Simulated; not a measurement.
# Na2Ba4Re2O12, r2SCAN: a self-consistent calculation at fixed positions

Program: an electronic-structure code (development build), plane waves with its own PAW datasets. The cell is disordered. It was generated, and needn't be a real material.

## Input

Lengths are in Å, energies in eV and positions fractional. Keys for the starting density, mixing and convergence are left out.

```yaml
crystal:
  lattice:
    - [6.716813, -0.451957, -0.470016]
    - [0.572871, 6.730856, 0.182451]
    - [-0.870081, 1.202089, 6.81141]
  atoms:
    - { symbol: Na, position: [0.48426, 0.418106, 0.808128] }
    - { symbol: Na, position: [0.942208, 0.591653, 0.296941] }
    - { symbol: Ba, position: [0.833293, 0.733636, 0.812111] }
    - { symbol: Ba, position: [0.944744, 0.212776, 0.931918] }
    - { symbol: Ba, position: [0.367411, 0.444114, 0.224765] }
    - { symbol: Ba, position: [0.327375, 0.894334, 0.863752] }
    - { symbol: Re, position: [0.591819, 0.13419, 0.594601] }
    - { symbol: Re, position: [0.05375, 0.199446, 0.518572] }
    - { symbol: O, position: [0.631407, 0.67797, 0.095152] }
    - { symbol: O, position: [0.700355, 0.762354, 0.401876] }
    - { symbol: O, position: [0.149372, 0.514574, 0.801537] }
    - { symbol: O, position: [0.704125, 0.327291, 0.142522] }
    - { symbol: O, position: [0.743801, 0.332726, 0.388442] }
    - { symbol: O, position: [0.318733, 0.014034, 0.314933] }
    - { symbol: O, position: [0.790303, 0.457621, 0.594879] }
    - { symbol: O, position: [0.233104, 0.552774, 0.538515] }
    - { symbol: O, position: [0.459129, 0.719064, 0.578812] }
    - { symbol: O, position: [0.904243, 0.897181, 0.465386] }
    - { symbol: O, position: [0.847971, 0.928726, 0.196658] }
    - { symbol: O, position: [0.507475, 0.895399, 0.2306] }
kpoints:
  mp_grid: { grid: [3, 3, 3], shift: [0.5, 0.0, 0.0] }
magnetization:
  spin_polarized: false
scf:
  occupations: { method: fermi_dirac, width: 0.0195 }
  lower_state_search: "off"
hamiltonian:
  pseudopotentials: { kind: paw }
  xc: r2scan
basis:
  ecutwfc: 500
```

## Result

- Free energy: -55384.6979 eV per cell, -2769.2349 eV per atom (its zero depends on the PAW datasets)
- Energy extrapolated to zero smearing: -55384.6885 eV per cell
- Valence electrons: 160
- k-points at the start of the run: 14
- Spin: not polarised

Electrons near each atom are the smooth valence density's integral over a sphere (radii in Å: Na 1.40, Ba 1.40, Re 1.40, O 0.95). The spheres may overlap, only waves up to 11 Å⁻¹ are summed, and the values aren't ionic charges.

| Atom | Electrons |
|---|---|
| Na 1 | 8.54 |
| Na 2 | 8.62 |
| Ba 3 | 7.50 |
| Ba 4 | 7.51 |
| Ba 5 | 7.44 |
| Ba 6 | 7.46 |
| Re 7 | 13.29 |
| Re 8 | 13.18 |
| O 9 | 5.53 |
| O 10 | 5.35 |
| O 11 | 5.50 |
| O 12 | 5.52 |
| O 13 | 5.54 |
| O 14 | 5.37 |
| O 15 | 5.50 |
| O 16 | 5.37 |
| O 17 | 5.38 |
| O 18 | 5.42 |
| O 19 | 5.40 |
| O 20 | 5.35 |

Long-wave Fourier components of the smooth valence density, as the integral over the cell of the density times exp(-iG·r), in electrons:

| h k l | d, Å | Re | Im |
|---|---|---|---|
| 0 0 1 | 6.694 | -26.3 | -1.92 |
| 0 1 0 | 6.627 | -6.98 | -3.37 |
| 1 0 0 | 6.596 | -4.55 | 19.1 |
| 1 0 -1 | 5.288 | -15.5 | -1.62 |
| 0 1 1 | 5.249 | 2.74 | 3.40 |
| 1 1 0 | 4.812 | -2.70 | -4.51 |
| 1 -1 0 | 4.549 | -0.32 | 6.78 |
| 1 -1 -1 | 4.372 | 9.71 | 0.84 |
| 0 1 -1 | 4.309 | -12.4 | 13.2 |
| 1 0 1 | 4.270 | 5.08 | -4.83 |
| 1 1 -1 | 3.930 | 10.7 | -9.74 |
| 1 1 1 | 3.885 | -1.10 | 6.83 |
| 1 -1 1 | 3.353 | 1.07 | -5.91 |
| 0 0 2 | 3.347 | -3.49 | -0.04 |

This state isn't known to be the ground state.
